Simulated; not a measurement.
# H2O2MgCu2, PBE +U: a self-consistent calculation at fixed positions

Program: an electronic-structure code (development build), plane waves with its own PAW datasets. The cell is a known structure type with other elements put in, at an estimated volume. It was generated, and needn't be a real material.

## Input

Lengths are in Å, energies in eV and positions fractional. Keys for the starting density, mixing and convergence are left out.

```yaml
crystal:
  lattice:
    - [2.922842, 0.0, 0.0]
    - [-1.461421, 2.53126, 0.0]
    - [0.0, 0.0, 31.068302]
  atoms:
    - { symbol: H, position: [0.66667, 0.33333, 0.38533] }
    - { symbol: O, position: [0.66667, 0.33333, 0.41826] }
    - { symbol: Mg, position: [0.0, 0.0, 0.45852] }
    - { symbol: O, position: [0.33333, 0.66667, 0.49822] }
    - { symbol: H, position: [0.33333, 0.66667, 0.53125] }
    - { symbol: Cu, position: [0.33333, 0.66667, 0.61751] }
    - { symbol: Cu, position: [0.66667, 0.33333, 0.6175] }
kpoints:
  mp_grid: { grid: [7, 7, 1], shift: [0.0, 0.0, 0.5] }
magnetization:
  spin_polarized: true
scf:
  occupations: { method: fermi_dirac, width: 0.122 }
hamiltonian:
  pseudopotentials: { kind: paw }
  xc: pbe
  hubbard:
    projectors: all-electron-ortho-atomic
    sites: [{ species: Cu, l: d, u_eff: 6.46 }]
    double_counting: amf
basis:
  ecutwfc: 420
```

## Result

- Free energy: -16330.9138 eV per cell, -2332.9877 eV per atom (its zero depends on the PAW datasets)
- Energy extrapolated to zero smearing: -16330.8837 eV per cell
- Valence electrons: 62
- k-points at the start of the run: 8
- Spin: collinear, with every site's spin moment under 0.01 μB

Electrons near each atom are the smooth valence density's integral over a sphere (radii in Å: H 0.66, O 0.95, Mg 1.40, Cu 1.40). The spheres may overlap, only waves up to 11 Å⁻¹ are summed, and the values aren't ionic charges.

| Atom | Electrons |
|---|---|
| H 1 | 0.91 |
| O 2 | 5.84 |
| Mg 3 | 9.68 |
| O 4 | 5.83 |
| H 5 | 0.91 |
| Cu 6 | 24.41 |
| Cu 7 | 24.41 |

Long-wave Fourier components of the smooth valence density, as its integral over the cell times exp(-iG·r), in electrons:

| h k l | d, Å | Re | Im |
|---|---|---|---|
| 0 0 1 | 31.068 | -50.6 | 19.5 |
| 0 0 2 | 15.534 | 22.1 | -26.7 |
| 0 0 3 | 10.356 | 9.05 | 16.4 |
| 0 0 4 | 7.767 | -28.0 | 6.31 |
| 0 0 5 | 6.214 | 27.2 | -29.5 |
| 0 0 6 | 5.178 | -9.56 | 40.8 |
| 0 0 7 | 4.438 | -13.5 | -34.4 |
| 0 0 8 | 3.884 | 28.8 | 13.7 |
| 0 0 9 | 3.452 | -28.7 | 10.6 |
| 0 0 10 | 3.107 | 14.1 | -26.6 |
| 0 0 11 | 2.824 | 6.33 | 27.5 |
| 0 0 12 | 2.589 | -21.9 | -14.3 |
| 0 1 0 | 2.531 | -11.1 | 0.00 |
| 1 0 0 | 2.531 | -11.1 | 0.00 |

This state isn't known to be the ground state.
